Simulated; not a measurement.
# CH3, r2SCAN: a self-consistent calculation at fixed positions

Program: an electronic-structure code (development build), plane waves with its own PAW datasets. The system is an isolated atom, molecule or cluster in a periodic box.

## Input

Lengths are in Å, energies in eV and positions fractional. Keys for the starting density, mixing and convergence are left out.

```yaml
crystal:
  lattice:
    - [9.875965, 0.0, 0.0]
    - [0.0, 11.347583, 0.0]
    - [0.0, 0.0, 11.277172]
  atoms:
    - { symbol: C, position: [0.47241508, 0.518781455, 0.508120745], spin: 1.0 }
    - { symbol: H, position: [0.475533134, 0.567544653, 0.426336852] }
    - { symbol: H, position: [0.512276255, 0.432455347, 0.490771823] }
    - { symbol: H, position: [0.52758492, 0.563328451, 0.573663148] }
kpoints:
  mp_grid: { grid: [1, 1, 1], shift: [0.0, 0.0, 0.0] }
magnetization:
  spin_polarized: true
scf:
  occupations: { method: fermi_dirac }
hamiltonian:
  pseudopotentials: { kind: paw }
  xc: r2scan
basis:
  ecutwfc: 500
```

## Result

- Free energy: -298.0789 eV per cell, -74.5197 eV per atom (its zero depends on the PAW datasets)
- Energy extrapolated to zero smearing: -298.0789 eV per cell
- Valence electrons: 7
- k-points at the start of the run: 1
- Spin: collinear
- Total spin moment of the cell: about 1.0 μB

Electrons near each atom are the smooth valence density's integral over a sphere (radii in Å: C 1.06, H 0.66). The spheres may overlap, only waves up to 11 Å⁻¹ are summed, and the values aren't ionic charges. The spin moments are the program's own, from other spheres that don't overlap.

| Atom | Electrons | Spin moment, μB |
|---|---|---|
| C 1 | 4.27 | 0.17 |
| H 2 | 0.89 | 0.00 |
| H 3 | 0.89 | 0.00 |
| H 4 | 0.93 | 0.00 |

Long-wave Fourier components of the smooth valence density, as its integral over the cell times exp(-iG·r), in electrons:

| h k l | d, Å | Re | Im |
|---|---|---|---|
| 0 1 0 | 11.348 | -6.49 | 0.82 |
| 0 0 1 | 11.277 | -6.55 | 0.16 |
| 1 0 0 | 9.876 | -6.57 | -0.62 |
| 0 1 1 | 7.999 | 6.06 | -0.88 |
| 0 1 -1 | 7.999 | 6.12 | -0.57 |
| 1 1 0 | 7.450 | 6.20 | -0.17 |
| 1 -1 0 | 7.450 | 6.00 | 1.36 |
| 1 0 1 | 7.430 | 6.07 | 0.45 |
| 1 0 -1 | 7.430 | 6.23 | 0.74 |
| 1 1 1 | 6.216 | -5.72 | 0.21 |
| 1 1 -1 | 6.216 | -5.92 | 0.01 |
| 1 -1 1 | 6.216 | -5.58 | -1.06 |
| 1 -1 -1 | 6.216 | -5.66 | -1.43 |
| 0 2 0 | 5.674 | 5.17 | -1.42 |

This state isn't known to be the ground state.
